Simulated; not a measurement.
# O8Te2Se2N, PBE: a self-consistent calculation at fixed positions

Program: an electronic-structure code (development build), plane waves with its own PAW datasets. The cell is a crystal's, with a point defect. It was generated, and needn't be a real material.

## Input

Lengths are in Å, energies in eV and positions fractional. Keys for the starting density, mixing and convergence are left out.

```yaml
crystal:
  lattice:
    - [4.471912, 0.026367, 0.014583]
    - [-0.044691, 6.930048, -0.000181]
    - [-2.188237, -3.483277, 6.401528]
  atoms:
    - { symbol: O, position: [0.346276, 0.786097, 0.190079] }
    - { symbol: Te, position: [0.372906, 0.113645, 0.230039] }
    - { symbol: O, position: [0.842405, 0.249779, 0.495032] }
    - { symbol: O, position: [0.683525, 0.05244, 0.080582] }
    - { symbol: O, position: [0.350035, 0.427336, 0.203773] }
    - { symbol: O, position: [0.849108, 0.760539, 0.527581] }
    - { symbol: Se, position: [0.882681, 0.370373, 0.763397] }
    - { symbol: Te, position: [0.623295, 0.882351, 0.768535] }
    - { symbol: O, position: [0.105311, 0.962938, 0.909136] }
    - { symbol: O, position: [0.661836, 0.584544, 0.801171] }
    - { symbol: O, position: [0.635715, 0.183698, 0.77129] }
    - { symbol: Se, position: [0.638526, 0.638185, 0.262347] }
    - { symbol: "N", position: [0.039445, 0.488841, 0.426081] }
kpoints:
  mp_grid: { grid: [4, 3, 3], shift: [0.5, 0.0, 0.0] }
magnetization:
  spin_polarized: false
scf:
  occupations: { method: fermi_dirac }
  lower_state_search: "off"
hamiltonian:
  pseudopotentials: { kind: paw }
  xc: pbe
basis:
  ecutwfc: 420
```

## Result

- Free energy: -29804.4162 eV per cell, -2292.6474 eV per atom (its zero depends on the PAW datasets)
- Energy extrapolated to zero smearing: -29804.3189 eV per cell
- Valence electrons: 117
- k-points at the start of the run: 18
- Spin: not polarised

Electrons near each atom are the smooth valence density's integral over a sphere (radii in Å: O 0.95, Te 1.40, Se 1.40, N 1.02). The spheres may overlap, only waves up to 11 Å⁻¹ are summed, and the values aren't ionic charges.

| Atom | Electrons |
|---|---|
| O 1 | 5.69 |
| Te 2 | 14.02 |
| O 3 | 5.64 |
| O 4 | 5.71 |
| O 5 | 5.66 |
| O 6 | 5.69 |
| Se 7 | 16.25 |
| Te 8 | 14.08 |
| O 9 | 5.64 |
| O 10 | 5.70 |
| O 11 | 5.75 |
| Se 12 | 16.27 |
| N 13 | 4.23 |

Long-wave Fourier components of the smooth valence density, as its integral over the cell times exp(-iG·r), in electrons:

| h k l | d, Å | Re | Im |
|---|---|---|---|
| 0 0 1 | 6.409 | 4.19 | -0.65 |
| 0 1 -1 | 6.098 | 7.62 | -3.32 |
| 0 1 0 | 6.094 | 1.56 | 0.59 |
| 1 0 0 | 4.232 | -15.4 | 26.6 |
| 1 0 -1 | 4.213 | 16.4 | -25.6 |
| 1 -1 0 | 3.759 | -5.59 | 2.34 |
| 1 1 -1 | 3.757 | 2.09 | -3.05 |
| 0 1 -2 | 3.638 | 8.72 | 4.80 |
| 0 1 1 | 3.635 | 16.4 | 2.41 |
| 0 2 -1 | 3.465 | 45.2 | 0.85 |
| 1 -1 1 | 3.251 | -7.72 | -18.0 |
| 1 1 0 | 3.249 | -14.8 | -18.1 |
| 1 1 -2 | 3.233 | 4.67 | 22.1 |
| 1 -1 -1 | 3.233 | 9.63 | 16.2 |

This state isn't known to be the ground state.
